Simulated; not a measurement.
# Si2Sn2O10Ca2, PBE: a self-consistent calculation at fixed positions

Program: an electronic-structure code (development build), plane waves with its own PAW datasets. The cell is strained, with displaced atoms. It was generated, and needn't be a real material.

## Input

Lengths are in Å, energies in eV and positions fractional. Keys for the starting density, mixing and convergence are left out.

```yaml
crystal:
  lattice:
    - [-7.224265, 0.16081, -0.064399]
    - [-1.210103, -4.392297, 3.128058]
    - [-1.410435, 4.59747, 3.340006]
  atoms:
    - { symbol: Si, position: [0.258853, 0.823151, 0.181351] }
    - { symbol: Si, position: [0.743213, 0.196003, 0.821572] }
    - { symbol: Sn, position: [0.496221, 0.504141, 0.495796] }
    - { symbol: Sn, position: [0.004794, 0.503133, 0.492024] }
    - { symbol: O, position: [0.247549, 0.41792, 0.596077] }
    - { symbol: O, position: [0.747394, 0.578571, 0.427995] }
    - { symbol: O, position: [0.091193, 0.10957, 0.245842] }
    - { symbol: O, position: [0.411657, 0.757344, 0.903599] }
    - { symbol: O, position: [0.917749, 0.890577, 0.751642] }
    - { symbol: O, position: [0.590854, 0.238052, 0.104529] }
    - { symbol: O, position: [0.630015, 0.176285, 0.589908] }
    - { symbol: O, position: [0.871189, 0.399762, 0.831513] }
    - { symbol: O, position: [0.37791, 0.810329, 0.399551] }
    - { symbol: O, position: [0.130736, 0.612751, 0.192759] }
    - { symbol: Ca, position: [0.755922, 0.83974, 0.160725] }
    - { symbol: Ca, position: [0.259217, 0.165935, 0.831487] }
kpoints:
  mp_grid: { grid: [3, 4, 4], shift: [0.5, 0.5, 0.0] }
magnetization:
  spin_polarized: false
scf:
  occupations: { method: fermi_dirac }
  lower_state_search: "off"
hamiltonian:
  pseudopotentials: { kind: paw }
  xc: pbe
basis:
  ecutwfc: 420
```

## Result

- Free energy: -22642.0515 eV per cell, -1415.1282 eV per atom (its zero depends on the PAW datasets)
- Energy extrapolated to zero smearing: -22642.0515 eV per cell
- Valence electrons: 116
- k-points at the start of the run: 24
- Spin: not polarised

Electrons near each atom are the smooth valence density's integral over a sphere (radii in Å: Si 1.40, Sn 1.40, O 0.95, Ca 1.40). The spheres may overlap, only waves up to 11 Å⁻¹ are summed, and the values aren't ionic charges.

| Atom | Electrons |
|---|---|
| Si 1 | 6.70 |
| Si 2 | 6.26 |
| Sn 3 | 12.79 |
| Sn 4 | 12.59 |
| O 5 | 5.80 |
| O 6 | 5.81 |
| O 7 | 5.78 |
| O 8 | 5.80 |
| O 9 | 5.72 |
| O 10 | 5.78 |
| O 11 | 5.75 |
| O 12 | 5.84 |
| O 13 | 5.81 |
| O 14 | 5.86 |
| Ca 15 | 8.40 |
| Ca 16 | 8.44 |

Long-wave Fourier components of the smooth valence density, as its integral over the cell times exp(-iG·r), in electrons:

| h k l | d, Å | Re | Im |
|---|---|---|---|
| 1 0 0 | 6.718 | -0.53 | -0.65 |
| 0 0 1 | 5.377 | -17.2 | -0.80 |
| 0 1 0 | 5.144 | -16.8 | 0.70 |
| 1 0 1 | 5.055 | 2.72 | 0.36 |
| 1 1 0 | 4.771 | -2.37 | 0.99 |
| 0 1 -1 | 4.488 | 11.9 | -0.58 |
| 1 -1 1 | 3.774 | -0.34 | 0.37 |
| 1 1 -1 | 3.691 | 0.63 | 0.40 |
| 1 0 -1 | 3.668 | 1.06 | 0.76 |
| 1 -1 0 | 3.629 | -2.08 | 0.25 |
| 1 1 1 | 3.458 | -0.18 | -1.66 |
| 2 0 1 | 3.371 | -30.1 | 0.78 |
| 2 0 0 | 3.359 | 0.93 | 0.49 |
| 2 1 0 | 3.255 | -28.3 | 1.46 |

This state isn't known to be the ground state.
